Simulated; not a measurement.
# S2KTi2, a composed functional: a self-consistent calculation at fixed positions

Program: an electronic-structure code (development build), plane waves with its own PAW datasets. The cell is a known structure type with other elements put in, at an estimated volume. It was generated, and needn't be a real material.

## Input

Lengths are in Å, energies in eV and positions fractional. Keys for the starting density, mixing and convergence are left out.

```yaml
crystal:
  lattice:
    - [0.0, 3.87696023, 0.0]
    - [3.87696023, 0.0, 0.0]
    - [1.93848012, 1.93848012, -6.55994735]
  atoms:
    - { symbol: S, position: [0.36, 0.36, 0.28] }
    - { symbol: S, position: [0.64, 0.64, 0.72] }
    - { symbol: K, position: [0.0, 0.0, 0.0] }
    - { symbol: Ti, position: [0.75, 0.25, 0.5], spin: 1.0 }
    - { symbol: Ti, position: [0.25, 0.75, 0.5], spin: 1.0 }
kpoints:
  mp_grid: { grid: [5, 5, 3], shift: [0, 0, 0] }
magnetization:
  spin_polarized: true
scf:
  occupations: { method: fermi_dirac }
hamiltonian:
  pseudopotentials: { kind: paw }
  xc: { preset: r2scan0, exx: 0.08 }
basis:
  ecutwfc: 500
```

## Result

- Free energy: -8367.9181 eV per cell, -1673.5836 eV per atom (its zero depends on the PAW datasets)
- Energy extrapolated to zero smearing: -8367.8832 eV per cell
- Valence electrons: 45
- k-points at the start of the run: 24
- Spin: collinear, with every site's spin moment under 0.01 μB

Electrons near each atom are the smooth valence density's integral over a sphere (radii in Å: S 1.32, K 1.40, Ti 1.40). The spheres may overlap, only waves up to 11 Å⁻¹ are summed, and the values aren't ionic charges.

| Atom | Electrons |
|---|---|
| S 1 | 5.59 |
| S 2 | 5.59 |
| K 3 | 7.85 |
| Ti 4 | 11.23 |
| Ti 5 | 11.23 |

Long-wave Fourier components of the smooth valence density, as its integral over the cell times exp(-iG·r), in electrons:

| h k l | d, Å | Re | Im |
|---|---|---|---|
| 0 0 1 | 6.560 | -15.5 | 0.00 |
| 0 1 0 | 3.718 | 1.43 | 0.00 |
| 0 1 1 | 3.718 | 1.43 | 0.00 |
| 1 0 0 | 3.718 | 1.43 | 0.00 |
| 1 0 1 | 3.718 | 1.43 | 0.00 |
| 0 0 2 | 3.280 | 15.5 | 0.00 |
| 0 1 2 | 2.901 | 9.16 | 0.00 |
| 0 1 -1 | 2.901 | 9.16 | 0.00 |
| 1 0 2 | 2.901 | 9.16 | 0.00 |
| 1 0 -1 | 2.901 | 9.16 | 0.00 |
| 1 1 1 | 2.741 | -4.22 | 0.00 |
| 1 -1 0 | 2.741 | -4.22 | 0.00 |
| 1 1 0 | 2.529 | 16.1 | 0.00 |
| 1 1 2 | 2.529 | 16.1 | 0.00 |

This state isn't known to be the ground state. A hybrid can settle in a wrong state on a partly filled d or f shell, so these values are doubtful.
